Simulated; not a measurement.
# NNa3, LDA: a self-consistent calculation at fixed positions

Program: an electronic-structure code (development build), plane waves with its own PAW datasets. The cell is strained, with displaced atoms. It was generated, and needn't be a real material.

## Input

Lengths are in Å, energies in eV and positions fractional. Keys for the starting density, mixing and convergence are left out.

```yaml
crystal:
  lattice:
    - [4.80408, 0.020375, -0.111011]
    - [0.020375, 4.773752, -0.13034]
    - [-0.111011, -0.13034, 4.831103]
  atoms:
    - { symbol: "N", position: [0.039016, 0.033273, 0.002443] }
    - { symbol: Na, position: [0.48606, 0.988779, 0.989063] }
    - { symbol: Na, position: [0.061312, 0.450261, 0.047999] }
    - { symbol: Na, position: [0.997465, 0.94782, 0.507592] }
kpoints:
  mp_grid: { grid: [4, 4, 4], shift: [0.5, 0.5, 0.0] }
magnetization:
  spin_polarized: false
scf:
  occupations: { method: methfessel_paxton, width: 0.0319 }
  lower_state_search: "off"
hamiltonian:
  pseudopotentials: { kind: paw }
  xc: lda
basis:
  ecutwfc: 420
```

## Result

- Free energy: -4772.2293 eV per cell, -1193.0573 eV per atom (its zero depends on the PAW datasets)
- Energy extrapolated to zero smearing: -4772.2293 eV per cell
- Valence electrons: 32
- k-points at the start of the run: 32
- Spin: not polarised

Electrons near each atom are the smooth valence density's integral over a sphere (radii in Å: N 1.02, Na 1.40). The spheres may overlap, only waves up to 11 Å⁻¹ are summed, and the values aren't ionic charges.

| Atom | Electrons |
|---|---|
| N 1 | 4.52 |
| Na 2 | 8.43 |
| Na 3 | 8.57 |
| Na 4 | 8.33 |

Long-wave Fourier components of the smooth valence density, as its integral over the cell times exp(-iG·r), in electrons:

| h k l | d, Å | Re | Im |
|---|---|---|---|
| 0 0 1 | 4.822 | 12.1 | -1.46 |
| 1 0 0 | 4.800 | 11.8 | -4.59 |
| 0 1 0 | 4.768 | 12.3 | -0.34 |
| 0 1 -1 | 3.486 | -1.34 | -7.32 |
| 1 0 -1 | 3.482 | -3.15 | -2.06 |
| 1 1 0 | 3.394 | -3.75 | 0.06 |
| 1 -1 0 | 3.372 | -1.79 | 2.04 |
| 1 0 1 | 3.327 | -4.71 | -6.21 |
| 0 1 1 | 3.303 | -2.98 | -1.85 |
| 1 1 -1 | 2.873 | -16.0 | -5.94 |
| 1 -1 1 | 2.771 | -12.8 | 6.97 |
| 1 -1 -1 | 2.755 | -15.4 | 4.42 |
| 1 1 1 | 2.688 | -15.5 | -2.33 |
| 0 0 2 | 2.411 | 19.4 | -3.24 |

This state isn't known to be the ground state.
